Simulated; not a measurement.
# Ca2Sn2Si2O10, PBEsol: a self-consistent calculation at fixed positions

Program: an electronic-structure code (development build), plane waves with its own PAW datasets. The cell matches entry 9006652 of the Crystallography Open Database, at 1.002 times its volume per atom.

## Input

Lengths are in Å, energies in eV and positions fractional. Keys for the starting density, mixing and convergence are left out.

```yaml
crystal:
  lattice:
    - [-7.16459464, 0.0, 0.0]
    - [-1.32252814, -4.45135465, 3.06498557]
    - [-1.32252814, 4.45135465, 3.06498557]
  atoms:
    - { symbol: Ca, position: [0.75, 0.8372, 0.1628] }
    - { symbol: Ca, position: [0.25, 0.1628, 0.8372] }
    - { symbol: Sn, position: [0.5, 0.5, 0.5] }
    - { symbol: Sn, position: [0.0, 0.5, 0.5] }
    - { symbol: Si, position: [0.25, 0.8184, 0.1816] }
    - { symbol: Si, position: [0.75, 0.1816, 0.8184] }
    - { symbol: O, position: [0.25, 0.4134, 0.5866] }
    - { symbol: O, position: [0.75, 0.5866, 0.4134] }
    - { symbol: O, position: [0.0873, 0.10717, 0.24363] }
    - { symbol: O, position: [0.4127, 0.75637, 0.89283] }
    - { symbol: O, position: [0.9127, 0.89283, 0.75637] }
    - { symbol: O, position: [0.5873, 0.24363, 0.10717] }
    - { symbol: O, position: [0.6281, 0.17821, 0.60239] }
    - { symbol: O, position: [0.8719, 0.39761, 0.82179] }
    - { symbol: O, position: [0.3719, 0.82179, 0.39761] }
    - { symbol: O, position: [0.1281, 0.60239, 0.17821] }
kpoints:
  mp_grid: { grid: [3, 4, 4], shift: [0.0, 0.0, 0.0] }
magnetization:
  spin_polarized: false
scf:
  occupations: { method: tetrahedron }
  lower_state_search: "off"
hamiltonian:
  pseudopotentials: { kind: paw }
  xc: pbesol
basis:
  ecutwfc: 420
```

## Result

- Free energy: -22354.1209 eV per cell, -1397.1326 eV per atom (its zero depends on the PAW datasets)
- Valence electrons: 116
- k-points at the start of the run: 17
- Spin: not polarised

Electrons near each atom are the smooth valence density's integral over a sphere (radii in Å: Ca 1.40, Sn 1.40, Si 1.40, O 0.95). The spheres may overlap, only waves up to 11 Å⁻¹ are summed, and the values aren't ionic charges.

| Atom | Electrons |
|---|---|
| Ca 1 | 8.53 |
| Ca 2 | 8.53 |
| Sn 3 | 12.87 |
| Sn 4 | 12.87 |
| Si 5 | 7.10 |
| Si 6 | 7.10 |
| O 7 | 5.81 |
| O 8 | 5.81 |
| O 9 | 5.83 |
| O 10 | 5.83 |
| O 11 | 5.83 |
| O 12 | 5.83 |
| O 13 | 5.83 |
| O 14 | 5.83 |
| O 15 | 5.83 |
| O 16 | 5.83 |

Long-wave Fourier components of the smooth valence density, as its integral over the cell times exp(-iG·r), in electrons:

| h k l | d, Å | Re | Im |
|---|---|---|---|
| 0 1 0 | 5.049 | -16.4 | 0.00 |
| 0 0 1 | 5.049 | -16.4 | 0.00 |
| 1 1 0 | 4.840 | -3.10 | 0.00 |
| 1 0 1 | 4.840 | 3.10 | 0.00 |
| 0 1 -1 | 4.451 | 11.5 | 0.00 |
| 1 1 -1 | 3.687 | 0.95 | 0.00 |
| 1 -1 1 | 3.687 | -0.95 | 0.00 |
| 1 0 -1 | 3.492 | 1.31 | 0.00 |
| 1 -1 0 | 3.492 | -1.31 | 0.00 |
| 2 1 0 | 3.290 | -29.2 | 0.00 |
| 2 0 1 | 3.290 | -29.2 | 0.00 |
| 2 0 0 | 3.289 | 1.04 | 0.00 |
| 0 1 1 | 3.065 | 31.6 | 0.00 |
| 2 1 1 | 2.883 | -6.20 | 0.00 |

This state isn't known to be the ground state.
